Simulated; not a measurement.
# Tm8Tl4, r2SCAN: a self-consistent calculation at fixed positions

Program: an electronic-structure code (development build), plane waves with its own PAW datasets. The cell is a known structure type with other elements put in, then strained and with its atoms displaced. It was generated, and needn't be a real material.

## Input

Lengths are in Å, energies in eV and positions fractional. Keys for the starting density, mixing and convergence are left out.

```yaml
crystal:
  lattice:
    - [7.316113, 0.073353, 0.006713]
    - [0.053564, 5.35104, 0.030063]
    - [0.009135, 0.056025, 9.920274]
  atoms:
    - { symbol: Tm, position: [0.173049, 0.251204, 0.066661] }
    - { symbol: Tm, position: [0.319441, 0.741964, 0.56095] }
    - { symbol: Tm, position: [0.670427, 0.241423, 0.425067] }
    - { symbol: Tm, position: [0.832613, 0.75904, 0.92799] }
    - { symbol: Tm, position: [0.004544, 0.236161, 0.682508] }
    - { symbol: Tm, position: [0.456049, 0.77053, 0.195928] }
    - { symbol: Tm, position: [0.537377, 0.258685, 0.789223] }
    - { symbol: Tm, position: [0.95421, 0.737548, 0.30191] }
    - { symbol: Tl, position: [0.231195, 0.245723, 0.396927] }
    - { symbol: Tl, position: [0.278312, 0.754284, 0.891231] }
    - { symbol: Tl, position: [0.721936, 0.243956, 0.113597] }
    - { symbol: Tl, position: [0.768298, 0.734647, 0.623224] }
kpoints:
  mp_grid: { grid: [3, 4, 2], shift: [0.5, 0.5, 0.5] }
magnetization:
  spin_polarized: false
scf:
  occupations: { method: fermi_dirac }
  lower_state_search: standard
hamiltonian:
  pseudopotentials: { kind: paw }
  xc: r2scan
basis:
  ecutwfc: 500
```

## Result

- Free energy: -149215.2100 eV per cell, -12434.6008 eV per atom (its zero depends on the PAW datasets)
- Energy extrapolated to zero smearing: -149213.9449 eV per cell
- Valence electrons: 236
- k-points at the start of the run: 12
- Spin: not polarised

Electrons near each atom are the smooth valence density's integral over a sphere (radii in Å: Tm 1.40, Tl 1.40). The spheres may overlap, only waves up to 11 Å⁻¹ are summed, and the values aren't ionic charges.

| Atom | Electrons |
|---|---|
| Tm 1 | 20.76 |
| Tm 2 | 20.79 |
| Tm 3 | 20.80 |
| Tm 4 | 20.79 |
| Tm 5 | 20.78 |
| Tm 6 | 20.78 |
| Tm 7 | 20.78 |
| Tm 8 | 20.77 |
| Tl 9 | 11.42 |
| Tl 10 | 11.37 |
| Tl 11 | 11.38 |
| Tl 12 | 11.42 |

Long-wave Fourier components of the smooth valence density, as its integral over the cell times exp(-iG·r), in electrons:

| h k l | d, Å | Re | Im |
|---|---|---|---|
| 0 0 1 | 9.920 | -3.30 | -0.39 |
| 1 0 0 | 7.315 | 0.37 | 3.60 |
| 1 0 1 | 5.892 | -0.66 | 0.25 |
| 1 0 -1 | 5.883 | 7.74 | -2.24 |
| 0 1 0 | 5.350 | 2.65 | -0.20 |
| 0 0 2 | 4.960 | -3.56 | -3.19 |
| 0 1 1 | 4.731 | 16.4 | 1.85 |
| 0 1 -1 | 4.687 | -12.1 | 5.06 |
| 1 1 0 | 4.360 | 3.09 | 1.53 |
| 1 -1 0 | 4.278 | -4.88 | -0.78 |
| 1 0 2 | 4.108 | -18.2 | -11.3 |
| 1 0 -2 | 4.102 | 25.5 | -8.64 |
| 1 1 1 | 4.006 | -27.2 | 8.03 |
| 1 1 -1 | 3.977 | -26.1 | -7.30 |

This state isn't known to be the ground state.
